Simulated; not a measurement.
# Ge2V6, PBEsol: a self-consistent calculation at fixed positions

Program: an electronic-structure code (development build), plane waves with its own PAW datasets. The cell matches entry 1538282 of the Crystallography Open Database, at 1.056 times its volume per atom.

## Input

Lengths are in Å, energies in eV and positions fractional. Keys for the starting density, mixing and convergence are left out.

```yaml
crystal:
  lattice:
    - [4.847711, 0.0, 0.0]
    - [0.0, 4.847711, 0.0]
    - [0.0, 0.0, 4.847711]
  atoms:
    - { symbol: Ge, position: [0.0, 0.0, 0.0] }
    - { symbol: Ge, position: [0.5, 0.5, 0.5] }
    - { symbol: V, position: [0.25, 0.0, 0.5] }
    - { symbol: V, position: [0.5, 0.75, 0.0] }
    - { symbol: V, position: [0.75, 0.0, 0.5] }
    - { symbol: V, position: [0.5, 0.25, 0.0] }
    - { symbol: V, position: [0.0, 0.5, 0.75] }
    - { symbol: V, position: [0.0, 0.5, 0.25] }
kpoints:
  mp_grid: { grid: [4, 4, 4], shift: [0.5, 0.5, 0.5] }
magnetization:
  spin_polarized: false
scf:
  occupations: { method: fermi_dirac, width: 0.0383 }
  lower_state_search: "off"
hamiltonian:
  pseudopotentials: { kind: paw }
  xc: pbesol
basis:
  ecutwfc: 420
```

## Result

- Free energy: -25821.3496 eV per cell, -3227.6687 eV per atom (its zero depends on the PAW datasets)
- Energy extrapolated to zero smearing: -25821.3074 eV per cell
- Valence electrons: 106
- k-points at the start of the run: 4
- Spin: not polarised

Electrons near each atom are the smooth valence density's integral over a sphere (radii in Å: Ge 1.40, V 1.40). The spheres may overlap, only waves up to 11 Å⁻¹ are summed, and the values aren't ionic charges.

| Atom | Electrons |
|---|---|
| Ge 1 | 13.32 |
| Ge 2 | 13.32 |
| V 3 | 12.41 |
| V 4 | 12.41 |
| V 5 | 12.41 |
| V 6 | 12.41 |
| V 7 | 12.41 |
| V 8 | 12.41 |

Long-wave Fourier components of the smooth valence density, as its integral over the cell times exp(-iG·r), in electrons:

| h k l | d, Å | Re | Im |
|---|---|---|---|
| 0 1 1 | 3.428 | 2.47 | 0.00 |
| 0 1 -1 | 3.428 | 2.47 | 0.00 |
| 1 0 1 | 3.428 | 2.47 | 0.00 |
| 1 0 -1 | 3.428 | 2.47 | 0.00 |
| 1 1 0 | 3.428 | 2.47 | 0.00 |
| 1 -1 0 | 3.428 | 2.47 | 0.00 |
| 0 0 2 | 2.424 | 30.9 | 0.00 |
| 0 2 0 | 2.424 | 30.9 | 0.00 |
| 2 0 0 | 2.424 | 30.9 | 0.00 |
| 0 1 2 | 2.168 | 24.7 | 0.00 |
| 0 1 -2 | 2.168 | 24.7 | 0.00 |
| 0 2 1 | 2.168 | -24.7 | 0.00 |
| 0 2 -1 | 2.168 | -24.7 | 0.00 |
| 1 0 2 | 2.168 | -24.7 | 0.00 |

This state isn't known to be the ground state.
